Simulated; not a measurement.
# Mn2Al4Cs4, a composed functional: a self-consistent calculation at fixed positions

Program: an electronic-structure code (development build), plane waves with its own PAW datasets. The cell is a known structure type with other elements put in, at an estimated volume. It was generated, and needn't be a real material.

## Input

Lengths are in Å, energies in eV and positions fractional. Keys for the starting density, mixing and convergence are left out.

```yaml
crystal:
  lattice:
    - [0.0, 0.0, 6.406684]
    - [7.274136, 0.0, 0.0]
    - [3.637068, 6.864373, -3.203342]
  atoms:
    - { symbol: Mn, position: [0.25, 0.0, 0.0] }
    - { symbol: Mn, position: [0.75, 0.0, 0.0] }
    - { symbol: Al, position: [0.90209, 0.27841, 0.80418] }
    - { symbol: Al, position: [0.09791, 0.72159, 0.19582] }
    - { symbol: Al, position: [0.59791, 0.08259, 0.19582] }
    - { symbol: Al, position: [0.40209, 0.91741, 0.80418] }
    - { symbol: Cs, position: [0.14886, 0.19093, 0.29772] }
    - { symbol: Cs, position: [0.85114, 0.80907, 0.70228] }
    - { symbol: Cs, position: [0.35114, 0.48865, 0.70228] }
    - { symbol: Cs, position: [0.64886, 0.51135, 0.29772] }
kpoints:
  mp_grid: { grid: [3, 3, 3], shift: [0.0, 0.0, 0.5] }
magnetization:
  spin_polarized: false
scf:
  occupations: { method: fermi_dirac, width: 0.0471 }
  lower_state_search: "off"
hamiltonian:
  pseudopotentials: { kind: paw }
  xc: { exchange: { b88: 0.18, rpw86: 0.82 }, correlation: pbe }
basis:
  ecutwfc: 420
```

## Result

- Free energy: -32899.3817 eV per cell, -3289.9382 eV per atom (its zero depends on the PAW datasets)
- Energy extrapolated to zero smearing: -32899.3362 eV per cell
- Valence electrons: 78
- k-points at the start of the run: 8
- Spin: not polarised

Electrons near each atom are the smooth valence density's integral over a sphere (radii in Å: Mn 1.40, Al 1.40, Cs 1.40). The spheres may overlap, only waves up to 11 Å⁻¹ are summed, and the values aren't ionic charges.

| Atom | Electrons |
|---|---|
| Mn 1 | 14.44 |
| Mn 2 | 14.44 |
| Al 3 | 2.06 |
| Al 4 | 2.06 |
| Al 5 | 2.06 |
| Al 6 | 2.06 |
| Cs 7 | 6.70 |
| Cs 8 | 6.70 |
| Cs 9 | 6.70 |
| Cs 10 | 6.70 |

Long-wave Fourier components of the smooth valence density, as its integral over the cell times exp(-iG·r), in electrons:

| h k l | d, Å | Re | Im |
|---|---|---|---|
| 0 0 1 | 6.864 | 22.7 | 0.00 |
| 0 1 0 | 6.428 | 22.0 | 0.00 |
| 0 1 1 | 6.428 | 22.0 | 0.00 |
| 1 1 -1 | 3.938 | 10.7 | 0.00 |
| 1 -1 0 | 3.938 | 10.7 | 0.00 |
| 1 1 1 | 3.938 | -10.7 | 0.00 |
| 1 -1 -2 | 3.938 | -10.7 | 0.00 |
| 0 1 2 | 3.873 | 32.4 | 0.00 |
| 0 1 -1 | 3.873 | 32.4 | 0.00 |
| 0 2 1 | 3.637 | 13.6 | 0.00 |
| 0 0 2 | 3.432 | 7.29 | 0.00 |
| 0 2 0 | 3.214 | 22.8 | 0.00 |
| 0 2 2 | 3.214 | 22.8 | 0.00 |
| 2 0 -1 | 3.203 | -5.63 | 0.00 |

This state isn't known to be the ground state.
